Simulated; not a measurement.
# VN, PBE: a self-consistent calculation at fixed positions

Program: an electronic-structure code (development build), plane waves with its own PAW datasets. The cell is strained, with displaced atoms. It was generated, and needn't be a real material.

## Input

Lengths are in Å, energies in eV and positions fractional. Keys for the starting density, mixing and convergence are left out.

```yaml
crystal:
  lattice:
    - [-0.012286, 2.052974, 2.000737]
    - [2.052214, 0.009606, 1.978846]
    - [2.079194, 2.058062, -0.017374]
  atoms:
    - { symbol: V, position: [0.506043, 0.484349, 0.500118] }
    - { symbol: "N", position: [0.022439, 0.022657, 0.946166] }
kpoints:
  mp_grid: { grid: [7, 8, 7], shift: [0.0, 0.0, 0.5] }
magnetization:
  spin_polarized: false
scf:
  occupations: { method: fermi_dirac }
  lower_state_search: "off"
hamiltonian:
  pseudopotentials: { kind: paw }
  xc: pbe
basis:
  ecutwfc: 420
```

## Result

- Free energy: -3298.2678 eV per cell, -1649.1339 eV per atom (its zero depends on the PAW datasets)
- Energy extrapolated to zero smearing: -3298.2440 eV per cell
- Valence electrons: 18
- k-points at the start of the run: 197
- Spin: not polarised

Electrons near each atom are the smooth valence density's integral over a sphere (radii in Å: V 1.40, N 1.02). The spheres may overlap, only waves up to 11 Å⁻¹ are summed, and the values aren't ionic charges.

| Atom | Electrons |
|---|---|
| V 1 | 13.31 |
| N 2 | 5.15 |

Long-wave Fourier components of the smooth valence density, as its integral over the cell times exp(-iG·r), in electrons:

| h k l | d, Å | Re | Im |
|---|---|---|---|
| 0 0 1 | 2.374 | -4.31 | 0.94 |
| 1 0 0 | 2.367 | -4.16 | -0.13 |
| 1 1 1 | 2.347 | -4.10 | -0.26 |
| 0 1 0 | 2.333 | -4.09 | -1.06 |
| 0 1 1 | 2.071 | 8.10 | 1.01 |
| 1 0 1 | 2.051 | 8.00 | 0.20 |
| 1 1 0 | 1.998 | 7.66 | -0.24 |
| 1 1 2 | 1.463 | 4.46 | 0.60 |
| 1 0 -1 | 1.452 | 4.33 | -0.60 |
| 1 -1 0 | 1.452 | 4.44 | -0.47 |
| 2 1 1 | 1.433 | 4.30 | -0.02 |
| 0 1 -1 | 1.429 | 4.16 | -0.12 |
| 1 2 1 | 1.425 | 4.21 | 0.43 |
| 0 1 2 | 1.253 | -2.04 | 0.05 |

This state isn't known to be the ground state.
